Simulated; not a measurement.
# GaFe3, a composed functional: a self-consistent calculation at fixed positions

Program: an electronic-structure code (development build), plane waves with its own PAW datasets. The cell matches entry 1525230 of the Crystallography Open Database, at 0.992 times its volume per atom.

## Input

Lengths are in Å, energies in eV and positions fractional. Keys for the starting density, mixing and convergence are left out.

```yaml
crystal:
  lattice:
    - [3.691655, 0.0, 0.0]
    - [0.0, 3.691655, 0.0]
    - [0.0, 0.0, 3.691655]
  atoms:
    - { symbol: Ga, position: [0.0, 0.0, 0.0] }
    - { symbol: Fe, position: [0.0, 0.5, 0.5] }
    - { symbol: Fe, position: [0.5, 0.0, 0.5] }
    - { symbol: Fe, position: [0.5, 0.5, 0.0] }
kpoints:
  mp_grid: { grid: [3, 3, 3], shift: [0, 0, 0] }
magnetization:
  spin_polarized: false
scf:
  occupations: { method: methfessel_paxton, width: 0.0544 }
hamiltonian:
  pseudopotentials: { kind: paw }
  xc:
    exchange: pbe
    correlation: pbe
    exx: { coeff: 0.141, omega: 0.288 }
basis:
  ecutwfc: 420
```

## Result

The hybrid ran on the mesh above. Its free energy and density were then corrected to a 5×5×5 mesh, by adding the change that a PBE run showed between the two meshes.

- Free energy: -17217.6934 eV per cell, -4304.4234 eV per atom (its zero depends on the PAW datasets)
- Valence electrons: 61
- k-points at the start of the run: 4
- Spin: not polarised

Electrons near each atom are the smooth valence density's integral over a sphere (radii in Å: Ga 1.40, Fe 1.40). The spheres may overlap, only waves up to 11 Å⁻¹ are summed, and the values aren't ionic charges.

| Atom | Electrons |
|---|---|
| Ga 1 | 12.39 |
| Fe 2 | 15.82 |
| Fe 3 | 15.82 |
| Fe 4 | 15.82 |

Long-wave Fourier components of the smooth valence density, as its integral over the cell times exp(-iG·r), in electrons:

| h k l | d, Å | Re | Im |
|---|---|---|---|
| 0 0 1 | 3.692 | -2.66 | 0.00 |
| 0 1 0 | 3.692 | -2.66 | 0.00 |
| 1 0 0 | 3.692 | -2.66 | 0.00 |
| 0 1 1 | 2.610 | -2.10 | 0.00 |
| 0 1 -1 | 2.610 | -2.10 | 0.00 |
| 1 0 1 | 2.610 | -2.10 | 0.00 |
| 1 0 -1 | 2.610 | -2.10 | 0.00 |
| 1 1 0 | 2.610 | -2.10 | 0.00 |
| 1 -1 0 | 2.610 | -2.10 | 0.00 |
| 1 1 1 | 2.131 | 33.9 | 0.00 |
| 1 1 -1 | 2.131 | 33.9 | 0.00 |
| 1 -1 1 | 2.131 | 33.9 | 0.00 |
| 1 -1 -1 | 2.131 | 33.9 | 0.00 |
| 0 0 2 | 1.846 | 29.6 | 0.00 |

This state isn't known to be the ground state.
